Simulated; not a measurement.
# CuZn, HSE06: a self-consistent calculation at fixed positions

Program: an electronic-structure code (development build), plane waves with its own PAW datasets. The cell matches entry 9008814 of the Crystallography Open Database, at 1.016 times its volume per atom.

## Input

Lengths are in Å, energies in eV and positions fractional. Keys for the starting density, mixing and convergence are left out.

```yaml
crystal:
  lattice:
    - [2.960773, 0.0, 0.0]
    - [0.0, 2.960773, 0.0]
    - [0.0, 0.0, 2.960773]
  atoms:
    - { symbol: Cu, position: [0.0, 0.0, 0.0], spin: 0.7 }
    - { symbol: Zn, position: [0.5, 0.5, 0.5] }
  symmetry: { detect: false, time_reversal: true }
kpoints:
  mp_grid: { grid: [4, 4, 4], shift: [0, 0, 0] }
magnetization:
  spin_polarized: true
scf:
  occupations: { method: cold, width: 0.0382 }
hamiltonian:
  pseudopotentials: { kind: paw }
  xc: hse06
basis:
  ecutwfc: 420
```

## Result

The hybrid ran on the mesh above. Its free energy and density were then corrected to a 6×6×6 mesh, by adding the change that a PBE run showed between the two meshes.

- Free energy: -9943.4775 eV per cell, -4971.7387 eV per atom (its zero depends on the PAW datasets)
- Valence electrons: 31
- k-points at the start of the run: 36
- Spin: collinear
- Total spin moment of the cell: about 0.0 μB

Electrons near each atom are the smooth valence density's integral over a sphere (radii in Å: Cu 1.40, Zn 1.40). The spheres may overlap, only waves up to 11 Å⁻¹ are summed, and the values aren't ionic charges. The spin moments are the program's own, from other spheres that don't overlap.

| Atom | Electrons | Spin moment, μB |
|---|---|---|
| Cu 1 | 18.84 | 0.03 |
| Zn 2 | 11.63 | 0.02 |

Long-wave Fourier components of the smooth valence density, as its integral over the cell times exp(-iG·r), in electrons:

| h k l | d, Å | Re | Im |
|---|---|---|---|
| 0 0 1 | 2.961 | 6.16 | 0.00 |
| 0 1 0 | 2.961 | 6.13 | 0.00 |
| 1 0 0 | 2.961 | 6.13 | 0.00 |
| 0 1 1 | 2.094 | 18.5 | 0.00 |
| 0 1 -1 | 2.094 | 18.4 | 0.00 |
| 1 0 1 | 2.094 | 18.5 | 0.00 |
| 1 0 -1 | 2.094 | 18.4 | 0.00 |
| 1 1 0 | 2.094 | 18.4 | 0.00 |
| 1 -1 0 | 2.094 | 18.4 | 0.00 |
| 1 1 1 | 1.709 | 4.38 | 0.00 |
| 1 1 -1 | 1.709 | 4.38 | 0.00 |
| 1 -1 1 | 1.709 | 4.38 | 0.00 |
| 1 -1 -1 | 1.709 | 4.38 | 0.00 |
| 0 0 2 | 1.480 | 13.3 | 0.00 |

This state isn't known to be the ground state.
